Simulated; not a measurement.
# Pb2SrAl2, HSE06: a self-consistent calculation at fixed positions

Program: an electronic-structure code (development build), plane waves with its own PAW datasets. The cell is strained, with displaced atoms. It was generated, and needn't be a real material.

## Input

Lengths are in Å, energies in eV and positions fractional. Keys for the starting density, mixing and convergence are left out.

```yaml
crystal:
  lattice:
    - [-0.154667, 4.352962, -0.002523]
    - [4.358618, -0.154667, 0.004574]
    - [2.096238, 2.102312, -5.532556]
  atoms:
    - { symbol: Pb, position: [0.343654, 0.345622, 0.268605] }
    - { symbol: Pb, position: [0.693226, 0.614819, 0.784683] }
    - { symbol: Sr, position: [0.037427, 0.142382, 0.949577] }
    - { symbol: Al, position: [0.6409, 0.21976, 0.49184] }
    - { symbol: Al, position: [0.212141, 0.698656, 0.50455] }
kpoints:
  mp_grid: { grid: [3, 3, 2], shift: [0, 0, 0] }
magnetization:
  spin_polarized: false
scf:
  occupations: { method: fermi_dirac, width: 0.0142 }
hamiltonian:
  pseudopotentials: { kind: paw }
  xc: hse06
basis:
  ecutwfc: 420
```

## Result

The hybrid ran on the mesh above. Its free energy and density were then corrected to a 5×5×3 mesh, by adding the change that a PBE run showed between the two meshes.

- Free energy: -28437.1758 eV per cell, -5687.4352 eV per atom (its zero depends on the PAW datasets)
- Valence electrons: 44
- k-points at the start of the run: 10
- Spin: not polarised

Electrons near each atom are the smooth valence density's integral over a sphere (radii in Å: Pb 1.40, Sr 1.40, Al 1.40). The spheres may overlap, only waves up to 11 Å⁻¹ are summed, and the values aren't ionic charges.

| Atom | Electrons |
|---|---|
| Pb 1 | 12.70 |
| Pb 2 | 12.59 |
| Sr 3 | 8.28 |
| Al 4 | 2.56 |
| Al 5 | 2.62 |

Long-wave Fourier components of the smooth valence density, as its integral over the cell times exp(-iG·r), in electrons:

| h k l | d, Å | Re | Im |
|---|---|---|---|
| 0 0 1 | 5.534 | 4.56 | 2.18 |
| 0 1 0 | 4.052 | -9.07 | -6.54 |
| 0 1 1 | 4.046 | -9.87 | -2.78 |
| 1 0 1 | 4.046 | -10.2 | 5.75 |
| 1 0 0 | 4.043 | -3.21 | -0.68 |
| 1 -1 0 | 3.189 | 17.7 | -0.87 |
| 1 1 1 | 2.971 | 15.8 | -6.16 |
| 0 1 -1 | 2.816 | 11.2 | -1.08 |
| 1 0 2 | 2.813 | 8.22 | -0.77 |
| 0 1 2 | 2.811 | 12.1 | -2.79 |
| 1 0 -1 | 2.811 | 15.8 | -1.53 |
| 0 0 2 | 2.767 | -9.13 | 6.95 |
| 1 -1 1 | 2.766 | 6.65 | 1.92 |
| 1 -1 -1 | 2.761 | 1.75 | 1.75 |

This state isn't known to be the ground state.
